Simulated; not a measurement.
# Cu2P9, PBE: a self-consistent calculation at fixed positions

Program: an electronic-structure code (development build), plane waves with its own PAW datasets. The cell is a known structure type with other elements put in, then strained and with its atoms displaced. It was generated, and needn't be a real material.

## Input

Lengths are in Å, energies in eV and positions fractional. Keys for the starting density, mixing and convergence are left out.

```yaml
crystal:
  lattice:
    - [1.995316, -4.872931, 0.03779]
    - [3.112327, 2.425626, 4.874896]
    - [-3.048853, -2.485019, 4.88227]
  atoms:
    - { symbol: Cu, position: [0.757556, 0.944071, 0.51015] }
    - { symbol: Cu, position: [0.695211, 0.283475, 0.944434] }
    - { symbol: P, position: [0.281506, 0.429854, 0.423057] }
    - { symbol: P, position: [0.096076, 0.784755, 0.038572] }
    - { symbol: P, position: [0.993112, 0.223565, 0.616243] }
    - { symbol: P, position: [0.456074, 0.251909, 0.277993] }
    - { symbol: P, position: [0.463773, 0.523649, 0.603442] }
    - { symbol: P, position: [0.208045, 0.541246, 0.111923] }
    - { symbol: P, position: [0.46682, 0.007468, 0.851503] }
    - { symbol: P, position: [0.974248, 0.659926, 0.853967] }
    - { symbol: P, position: [0.92281, 0.934855, 0.168747] }
kpoints:
  mp_grid: { grid: [4, 3, 3], shift: [0.5, 0.0, 0.5] }
magnetization:
  spin_polarized: false
scf:
  occupations: { method: fermi_dirac }
  lower_state_search: "off"
hamiltonian:
  pseudopotentials: { kind: paw }
  xc: pbe
basis:
  ecutwfc: 420
```

## Result

- Free energy: -20031.5968 eV per cell, -1821.0543 eV per atom (its zero depends on the PAW datasets)
- Energy extrapolated to zero smearing: -20031.5035 eV per cell
- Valence electrons: 83
- k-points at the start of the run: 18
- Spin: not polarised

Electrons near each atom are the smooth valence density's integral over a sphere (radii in Å: Cu 1.40, P 1.39). The spheres may overlap, only waves up to 11 Å⁻¹ are summed, and the values aren't ionic charges.

| Atom | Electrons |
|---|---|
| Cu 1 | 18.64 |
| Cu 2 | 18.83 |
| P 3 | 6.85 |
| P 4 | 7.42 |
| P 5 | 4.97 |
| P 6 | 5.03 |
| P 7 | 4.95 |
| P 8 | 5.60 |
| P 9 | 4.55 |
| P 10 | 5.27 |
| P 11 | 5.38 |

Long-wave Fourier components of the smooth valence density, as its integral over the cell times exp(-iG·r), in electrons:

| h k l | d, Å | Re | Im |
|---|---|---|---|
| 0 1 0 | 5.991 | 8.58 | -10.5 |
| 0 0 1 | 5.963 | 2.15 | 5.79 |
| 1 0 0 | 5.054 | -1.93 | 24.2 |
| 0 1 1 | 4.878 | -9.97 | -11.1 |
| 1 0 1 | 4.388 | -9.49 | -3.89 |
| 1 -1 0 | 4.344 | -5.38 | 6.59 |
| 0 1 -1 | 3.781 | -17.3 | -12.1 |
| 1 -1 1 | 3.541 | -22.8 | -35.6 |
| 1 1 1 | 3.538 | 23.2 | -5.66 |
| 1 1 0 | 3.513 | 11.8 | 26.6 |
| 1 -1 -1 | 3.482 | -25.6 | -20.2 |
| 1 0 -1 | 3.479 | 6.80 | 0.12 |
| 0 2 0 | 2.996 | -0.79 | 15.2 |
| 0 2 1 | 2.993 | -22.8 | -8.26 |

This state isn't known to be the ground state.
